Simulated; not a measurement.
# SrFeO2, r2SCAN: a self-consistent calculation at fixed positions

Program: an electronic-structure code (development build), plane waves with its own PAW datasets. The cell is a slab in vacuum. It was generated, and needn't be a real material.

## Input

Lengths are in Å, energies in eV and positions fractional. Keys for the starting density, mixing and convergence are left out.

```yaml
crystal:
  lattice:
    - [3.984213, 0.0, 0.0]
    - [0.039788, -5.289601, 0.0]
    - [0.0, 0.0, 18.37140802]
  atoms:
    - { symbol: Sr, position: [0.529531, 0.168656, 0.53732452], spin: 0.6 }
    - { symbol: Fe, position: [0.985265, 0.650742, 0.52613273], spin: -0.36 }
    - { symbol: O, position: [0.500735, 0.706502, 0.5314745], spin: 0.6 }
    - { symbol: O, position: [0.023818, 0.380798, 0.46267548], spin: 0.6 }
kpoints:
  mp_grid: { grid: [5, 4, 1], shift: [0.0, 0.0, 0.0] }
magnetization:
  spin_polarized: true
scf:
  occupations: { method: fermi_dirac }
hamiltonian:
  pseudopotentials: { kind: paw }
  xc: r2scan
efield:
  axis: 3
  dipole_correction: true
  amplitude: 0.023
basis:
  ecutwfc: 500
```

## Result

- Free energy: -9178.3166 eV per cell, -2294.5792 eV per atom (its zero depends on the PAW datasets)
- Valence electrons: 38
- Spin: collinear
- Total spin moment of the cell: about -4.0 μB

Electrons near each atom are the smooth valence density's integral over a sphere (radii in Å: Sr 1.40, Fe 1.40, O 0.95). The spheres may overlap, only waves up to 11 Å⁻¹ are summed, and the values aren't ionic charges. The spin moments are the program's own, from other spheres that don't overlap.

| Atom | Electrons | Spin moment, μB |
|---|---|---|
| Sr 1 | 8.01 | 0.00 |
| Fe 2 | 15.64 | -3.07 |
| O 3 | 5.63 | -0.12 |
| O 4 | 5.56 | -0.33 |

Long-wave Fourier components of the smooth valence density, as its integral over the cell times exp(-iG·r), in electrons:

| h k l | d, Å | Re | Im |
|---|---|---|---|
| 0 0 1 | 18.371 | -36.7 | 4.49 |
| 0 0 2 | 9.186 | 33.1 | -8.40 |
| 0 0 3 | 6.124 | -27.8 | 11.4 |
| 0 1 0 | 5.290 | -10.5 | 6.62 |
| 0 1 1 | 5.083 | 7.79 | -6.51 |
| 0 1 -1 | 5.083 | 12.7 | -6.71 |
| 0 0 4 | 4.593 | 21.6 | -13.2 |
| 0 1 2 | 4.584 | -4.79 | 6.43 |
| 0 1 -2 | 4.584 | -14.2 | 6.70 |
| 0 1 3 | 4.003 | 1.71 | -6.39 |
| 0 1 -3 | 4.003 | 15.1 | -6.48 |
| 1 0 0 | 3.984 | 6.76 | 1.56 |
| 1 0 1 | 3.894 | -7.34 | -3.02 |
| 1 0 -1 | 3.894 | -6.05 | -0.01 |

This state isn't known to be the ground state.
